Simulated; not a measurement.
# Co2O6Y2, PBE +U: a self-consistent calculation at fixed positions

Program: an electronic-structure code (development build), plane waves with its own PAW datasets. The cell is a known structure type with other elements put in, at an estimated volume. It was generated, and needn't be a real material.

## Input

Lengths are in Å, energies in eV and positions fractional. Keys for the starting density, mixing and convergence are left out.

```yaml
crystal:
  lattice:
    - [0.0, 3.95860845, 3.95860845]
    - [3.95860845, 0.0, 3.95860845]
    - [3.95860845, 3.95860845, 0.0]
  atoms:
    - { symbol: Co, position: [0.0, 0.0, 0.0], spin: 4.0 }
    - { symbol: Co, position: [0.5, 0.5, 0.5], spin: 4.0 }
    - { symbol: O, position: [0.75, 0.25, 0.25] }
    - { symbol: O, position: [0.25, 0.75, 0.75] }
    - { symbol: O, position: [0.25, 0.75, 0.25] }
    - { symbol: O, position: [0.75, 0.25, 0.75] }
    - { symbol: O, position: [0.25, 0.25, 0.75] }
    - { symbol: O, position: [0.75, 0.75, 0.25] }
    - { symbol: "Y", position: [0.25, 0.25, 0.25] }
    - { symbol: "Y", position: [0.75, 0.75, 0.75] }
kpoints:
  mp_grid: { grid: [4, 4, 4], shift: [0.0, 0.0, 0.0] }
magnetization:
  spin_polarized: true
scf:
  occupations: { method: gaussian, width: 0.0907 }
hamiltonian:
  pseudopotentials: { kind: paw }
  xc: pbe
  hubbard:
    projectors: all-electron-ortho-atomic
    sites: [{ species: Co, l: d, u_eff: 5.42 }]
basis:
  ecutwfc: 420
```

## Result

- Free energy: -21353.7574 eV per cell, -2135.3757 eV per atom (its zero depends on the PAW datasets)
- Energy extrapolated to zero smearing: -21353.7504 eV per cell
- Valence electrons: 92
- k-points at the start of the run: 36 (the crystal's symmetry wasn't imposed)
- Spin: collinear
- Total spin moment of the cell: about 4.0 μB

Electrons near each atom are the smooth valence density's integral over a sphere (radii in Å: Co 1.39, O 0.95, Y 1.40). The spheres may overlap, only waves up to 11 Å⁻¹ are summed, and the values aren't ionic charges. The spin moments are the program's own, from other spheres that don't overlap.

| Atom | Electrons | Spin moment, μB |
|---|---|---|
| Co 1 | 17.12 | 2.16 |
| Co 2 | 17.12 | 2.16 |
| O 3 | 5.62 | -0.12 |
| O 4 | 5.62 | -0.12 |
| O 5 | 5.62 | -0.11 |
| O 6 | 5.62 | -0.11 |
| O 7 | 5.62 | -0.11 |
| O 8 | 5.62 | -0.11 |
| Y 9 | 8.48 | 0.01 |
| Y 10 | 8.48 | 0.01 |

Long-wave Fourier components of the smooth valence density, as the integral over the cell of the density times exp(-iG·r), in electrons:

| h k l | d, Å | Re | Im |
|---|---|---|---|
| 0 1 1 | 3.959 | 24.7 | 0.00 |
| 1 0 1 | 3.959 | 24.7 | 0.00 |
| 1 1 0 | 3.959 | 24.7 | 0.00 |
| 1 2 1 | 2.799 | 24.8 | 0.00 |
| 2 1 1 | 2.799 | 24.7 | 0.00 |
| 0 1 -1 | 2.799 | 24.9 | 0.00 |
| 1 0 -1 | 2.799 | 24.8 | 0.00 |
| 1 1 2 | 2.799 | 24.8 | 0.00 |
| 1 -1 0 | 2.799 | 24.8 | 0.00 |
| 2 1 2 | 2.387 | -0.04 | 0.00 |
| 0 2 1 | 2.387 | 0.08 | 0.00 |
| 2 0 1 | 2.387 | 0.04 | 0.00 |
| 0 1 2 | 2.387 | -0.08 | 0.00 |
| 1 0 2 | 2.387 | -0.04 | 0.00 |

This state isn't known to be the ground state.
